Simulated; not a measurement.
# HoCsS2, a composed functional: a self-consistent calculation at fixed positions

Program: an electronic-structure code (development build), plane waves with its own PAW datasets. The cell is a known structure type with other elements put in, then strained and with its atoms displaced. It was generated, and needn't be a real material.

## Input

Lengths are in Å, energies in eV and positions fractional. Keys for the starting density, mixing and convergence are left out.

```yaml
crystal:
  lattice:
    - [4.25373, -0.006878, -0.116647]
    - [-2.132821, 3.5446, 0.025211]
    - [-2.335887, 1.115962, 7.222222]
  atoms:
    - { symbol: Ho, position: [0.44192, 0.433792, 0.506555] }
    - { symbol: Cs, position: [0.006659, 0.980432, 0.013959] }
    - { symbol: S, position: [0.272612, 0.728591, 0.743212] }
    - { symbol: S, position: [0.758732, 0.240199, 0.269832] }
kpoints:
  mp_grid: { grid: [5, 5, 3], shift: [0.5, 0.5, 0.5] }
magnetization:
  spin_polarized: false
scf:
  occupations: { method: cold, width: 0.2991 }
  lower_state_search: "off"
hamiltonian:
  pseudopotentials: { kind: paw }
  xc: { exchange: { slater: 0.41, pbe: 0.59 }, correlation: vwn5 }
basis:
  ecutwfc: 420
```

## Result

- Free energy: -18716.7430 eV per cell, -4679.1858 eV per atom (its zero depends on the PAW datasets)
- Energy extrapolated to zero smearing: -18716.6489 eV per cell
- Valence electrons: 42
- k-points at the start of the run: 38
- Spin: not polarised

Electrons near each atom are the smooth valence density's integral over a sphere (radii in Å: Ho 1.40, Cs 1.40, S 1.32). The spheres may overlap, only waves up to 11 Å⁻¹ are summed, and the values aren't ionic charges.

| Atom | Electrons |
|---|---|
| Ho 1 | 18.80 |
| Cs 2 | 6.82 |
| S 3 | 5.34 |
| S 4 | 5.37 |

Long-wave Fourier components of the smooth valence density, as its integral over the cell times exp(-iG·r), in electrons:

| h k l | d, Å | Re | Im |
|---|---|---|---|
| 0 0 1 | 7.166 | -12.6 | 0.19 |
| 1 -1 -1 | 3.621 | -9.80 | -0.37 |
| 0 0 2 | 3.583 | 12.2 | -1.38 |
| 1 0 0 | 3.552 | -10.2 | -5.49 |
| 1 0 -1 | 3.507 | 10.9 | 6.48 |
| 0 1 0 | 3.504 | -9.88 | -5.56 |
| 1 -1 0 | 3.416 | 12.0 | -0.08 |
| 0 1 1 | 3.344 | 10.8 | 5.10 |
| 1 -1 -2 | 3.075 | 22.4 | -0.17 |
| 0 1 -1 | 2.983 | 20.4 | 7.31 |
| 1 0 1 | 2.934 | 20.7 | 3.12 |
| 1 0 -2 | 2.859 | -8.06 | -5.39 |
| 1 -1 1 | 2.731 | -10.2 | 0.54 |
| 0 1 2 | 2.708 | -8.61 | -4.26 |

This state isn't known to be the ground state.
